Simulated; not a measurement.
# O4F4In4, r2SCAN with spin-orbit coupling: a self-consistent calculation at fixed positions

Program: an electronic-structure code (development build), plane waves with its own PAW datasets. The cell is strained, with displaced atoms. It was generated, and needn't be a real material.

## Input

Lengths are in Å, energies in eV and positions fractional. Keys for the starting density, mixing and convergence are left out.

```yaml
crystal:
  lattice:
    - [-4.076588, -0.130103, 3.326435]
    - [4.251892, -0.140722, 3.534538]
    - [0.081179, 4.889419, 3.234534]
  atoms:
    - { symbol: O, position: [0.726107, 0.981792, 0.536101] }
    - { symbol: O, position: [0.969111, 0.259924, 0.985779] }
    - { symbol: O, position: [0.251736, 0.009713, 0.461368] }
    - { symbol: O, position: [0.002762, 0.740895, 0.026039] }
    - { symbol: F, position: [0.499835, 0.472579, 0.009021] }
    - { symbol: F, position: [0.969129, 0.493566, 0.500398] }
    - { symbol: F, position: [0.492638, 0.509586, 0.532709] }
    - { symbol: F, position: [0.482, 0.998641, 0.998141] }
    - { symbol: In, position: [0.697949, 0.336708, 0.241664] }
    - { symbol: In, position: [0.096945, 0.910536, 0.243866] }
    - { symbol: In, position: [0.307878, 0.671679, 0.738025] }
    - { symbol: In, position: [0.932363, 0.085366, 0.752541] }
kpoints:
  mp_grid: { grid: [4, 4, 4], shift: [0.5, 0.5, 0.5] }
magnetization:
  noncollinear: true
  spin_orbit: true
scf:
  occupations: { method: fermi_dirac }
hamiltonian:
  pseudopotentials: { kind: paw_fr }
  xc: r2scan
basis:
  ecutwfc: 500
```

## Result

- Free energy: -27924.9354 eV per cell, -2327.0779 eV per atom (its zero depends on the PAW datasets)
- Energy extrapolated to zero smearing: -27924.9354 eV per cell
- Valence electrons: 104
- k-points at the start of the run: 32
- Spin: spinor wavefunctions, with every site's spin moment under 0.01 μB

Electrons near each atom are the smooth valence density's integral over a sphere (radii in Å: O 0.95, F 0.96, In 1.40). The spheres may overlap, only waves up to 11 Å⁻¹ are summed, and the values aren't ionic charges.

| Atom | Electrons |
|---|---|
| O 1 | 5.75 |
| O 2 | 5.86 |
| O 3 | 5.83 |
| O 4 | 5.84 |
| F 5 | 6.78 |
| F 6 | 6.78 |
| F 7 | 6.82 |
| F 8 | 6.83 |
| In 9 | 11.74 |
| In 10 | 12.18 |
| In 11 | 11.79 |
| In 12 | 11.75 |

Long-wave Fourier components of the smooth valence density, as its integral over the cell times exp(-iG·r), in electrons:

| h k l | d, Å | Re | Im |
|---|---|---|---|
| 0 0 1 | 5.013 | 0.66 | 0.56 |
| 0 1 0 | 4.895 | 4.77 | -0.16 |
| 1 0 0 | 4.701 | 7.45 | -0.31 |
| 0 1 1 | 4.649 | -3.75 | -2.87 |
| 1 0 1 | 4.479 | 5.35 | -0.72 |
| 1 -1 0 | 4.160 | -4.82 | -3.20 |
| 1 1 1 | 3.419 | -1.00 | 2.39 |
| 1 -1 -1 | 3.202 | 27.9 | -4.29 |
| 1 -1 1 | 3.201 | -30.5 | -0.40 |
| 1 1 0 | 2.934 | 28.2 | -2.98 |
| 0 1 -1 | 2.926 | 6.19 | -1.61 |
| 1 0 -1 | 2.884 | -5.30 | 1.06 |
| 0 1 2 | 2.769 | -4.58 | 2.59 |
| 1 0 2 | 2.732 | -6.89 | 4.48 |

This state isn't known to be the ground state.
